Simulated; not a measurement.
# Ir2O6K2, PBE +U: a self-consistent calculation at fixed positions

Program: an electronic-structure code (development build), plane waves with its own PAW datasets. The cell is a known structure type with other elements put in, at an estimated volume. It was generated, and needn't be a real material.

## Input

Lengths are in Å, energies in eV and positions fractional. Keys for the starting density, mixing and convergence are left out.

```yaml
crystal:
  lattice:
    - [0.0, 3.94083307, 3.94083307]
    - [3.94083307, 0.0, 3.94083307]
    - [3.94083307, 3.94083307, 0.0]
  atoms:
    - { symbol: Ir, position: [0.0, 0.0, 0.0], spin: 1.0 }
    - { symbol: Ir, position: [0.5, 0.5, 0.5], spin: 1.0 }
    - { symbol: O, position: [0.75, 0.25, 0.25] }
    - { symbol: O, position: [0.25, 0.75, 0.75] }
    - { symbol: O, position: [0.25, 0.75, 0.25] }
    - { symbol: O, position: [0.75, 0.25, 0.75] }
    - { symbol: O, position: [0.25, 0.25, 0.75] }
    - { symbol: O, position: [0.75, 0.75, 0.25] }
    - { symbol: K, position: [0.25, 0.25, 0.25] }
    - { symbol: K, position: [0.75, 0.75, 0.75] }
kpoints:
  mp_grid: { grid: [4, 4, 4], shift: [0.0, 0.0, 0.0] }
magnetization:
  spin_polarized: true
scf:
  occupations: { method: fermi_dirac, width: 0.0864 }
hamiltonian:
  pseudopotentials: { kind: paw }
  xc: pbe
  hubbard:
    sites: [{ species: Ir, l: d, u_eff: 1.64 }]
    projectors: all-electron-ortho-atomic
basis:
  ecutwfc: 420
```

## Result

- Free energy: -30342.0466 eV per cell, -3034.2047 eV per atom (its zero depends on the PAW datasets)
- Energy extrapolated to zero smearing: -30341.9789 eV per cell
- Valence electrons: 88
- k-points at the start of the run: 8
- Spin: collinear
- Total spin moment of the cell: about 3.3 μB

Electrons near each atom are the smooth valence density's integral over a sphere (radii in Å: Ir 1.40, O 0.95, K 1.40). The spheres may overlap, only waves up to 11 Å⁻¹ are summed, and the values aren't ionic charges. The spin moments are the program's own, from other spheres that don't overlap.

| Atom | Electrons | Spin moment, μB |
|---|---|---|
| Ir 1 | 16.49 | 0.65 |
| Ir 2 | 16.49 | 0.65 |
| O 3 | 5.70 | 0.23 |
| O 4 | 5.70 | 0.23 |
| O 5 | 5.70 | 0.23 |
| O 6 | 5.70 | 0.23 |
| O 7 | 5.70 | 0.23 |
| O 8 | 5.70 | 0.23 |
| K 9 | 7.94 | 0.01 |
| K 10 | 7.94 | 0.01 |

Long-wave Fourier components of the smooth valence density, as the integral over the cell of the density times exp(-iG·r), in electrons:

| h k l | d, Å | Re | Im |
|---|---|---|---|
| 0 1 1 | 3.941 | 21.5 | 0.00 |
| 1 0 1 | 3.941 | 21.5 | 0.00 |
| 1 1 0 | 3.941 | 21.5 | 0.00 |
| 1 1 2 | 2.787 | 18.9 | 0.00 |
| 1 2 1 | 2.787 | 18.9 | 0.00 |
| 1 -1 0 | 2.787 | 18.9 | 0.00 |
| 2 1 1 | 2.787 | 18.9 | 0.00 |
| 0 1 -1 | 2.787 | 18.9 | 0.00 |
| 1 0 -1 | 2.787 | 18.9 | 0.00 |
| 2 2 2 | 2.275 | -14.3 | 0.00 |
| 0 2 0 | 2.275 | -14.3 | 0.00 |
| 2 0 0 | 2.275 | -14.3 | 0.00 |
| 0 0 2 | 2.275 | -14.3 | 0.00 |
| 0 2 2 | 1.970 | 34.3 | 0.00 |

This state isn't known to be the ground state.
